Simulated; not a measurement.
# O2Ti2Cl2, PBEsol with spin-orbit coupling: a self-consistent calculation at fixed positions

Program: an electronic-structure code (development build), plane waves with its own PAW datasets. The cell is a known structure type with other elements put in, then strained and with its atoms displaced. It was generated, and needn't be a real material.

## Input

Lengths are in Å, energies in eV and positions fractional. Keys for the starting density, mixing and convergence are left out.

```yaml
crystal:
  lattice:
    - [3.676727, -0.011961, 0.000548]
    - [-0.011961, 3.657168, 0.009155]
    - [0.000925, 0.015459, 6.168688]
  atoms:
    - { symbol: O, position: [0.987186, 0.984502, 0.9991] }
    - { symbol: O, position: [0.449111, 0.536794, 0.009253] }
    - { symbol: Ti, position: [0.026496, 0.515422, 0.171434], spin: 1, spin_axis: [0.00015, 0.00251, 1.0] }
    - { symbol: Ti, position: [0.524376, 0.980787, 0.798844], spin: -1, spin_axis: [0.00015, 0.00251, 1.0] }
    - { symbol: Cl, position: [0.966232, 0.545664, 0.640966] }
    - { symbol: Cl, position: [0.498312, 0.019877, 0.369847] }
kpoints:
  mp_grid: { grid: [5, 5, 3], shift: [0.0, 0.0, 0.5] }
magnetization:
  noncollinear: true
  spin_orbit: true
scf:
  occupations: { method: gaussian, width: 0.0147 }
hamiltonian:
  pseudopotentials: { kind: paw_fr }
  xc: pbesol
basis:
  ecutwfc: 420
```

## Result

- Free energy: -8197.5821 eV per cell, -1366.2637 eV per atom (its zero depends on the PAW datasets)
- Energy extrapolated to zero smearing: -8197.5818 eV per cell
- Valence electrons: 50
- k-points at the start of the run: 75
- Spin: spinor wavefunctions
- Total spin moment of the cell: about (-1.9, 0.5, -0.5) μB

Electrons near each atom are the smooth valence density's integral over a sphere (radii in Å: O 0.95, Ti 1.40, Cl 1.28). The spheres may overlap, only waves up to 11 Å⁻¹ are summed, and the values aren't ionic charges. The spin moments are the program's own, under a smooth weight round each atom that overlaps its neighbours', so an atom can show some of a neighbour's spin and they needn't add up to the total.

| Atom | Electrons | Spin moment (x, y, z), μB |
|---|---|---|
| O 1 | 5.65 | -0.06, 0.01, -0.02 |
| O 2 | 5.69 | -0.07, 0.02, -0.02 |
| Ti 3 | 11.16 | -0.66, 0.18, -0.19 |
| Ti 4 | 10.83 | -0.86, 0.23, -0.25 |
| Cl 5 | 6.28 | -0.03, 0.01, -0.01 |
| Cl 6 | 6.25 | -0.01, 0.00, 0.00 |

Long-wave Fourier components of the smooth valence density, as its integral over the cell times exp(-iG·r), in electrons:

| h k l | d, Å | Re | Im |
|---|---|---|---|
| 0 0 1 | 6.169 | 11.5 | 0.74 |
| 1 0 0 | 3.677 | 0.10 | -0.38 |
| 0 1 0 | 3.657 | 0.26 | 4.14 |
| 1 0 1 | 3.159 | -1.19 | -9.50 |
| 1 0 -1 | 3.158 | 4.71 | 5.89 |
| 0 1 1 | 3.153 | -2.81 | 10.2 |
| 0 1 -1 | 3.139 | -0.09 | -6.64 |
| 0 0 2 | 3.084 | -1.84 | -2.31 |
| 1 -1 0 | 2.601 | -10.3 | 2.59 |
| 1 1 0 | 2.584 | -10.1 | 3.48 |
| 1 -1 -1 | 2.400 | 5.70 | 3.83 |
| 1 -1 1 | 2.394 | 4.80 | 3.24 |
| 1 1 1 | 2.387 | 7.17 | 0.56 |
| 1 1 -1 | 2.381 | 4.61 | 2.47 |

This state isn't known to be the ground state.
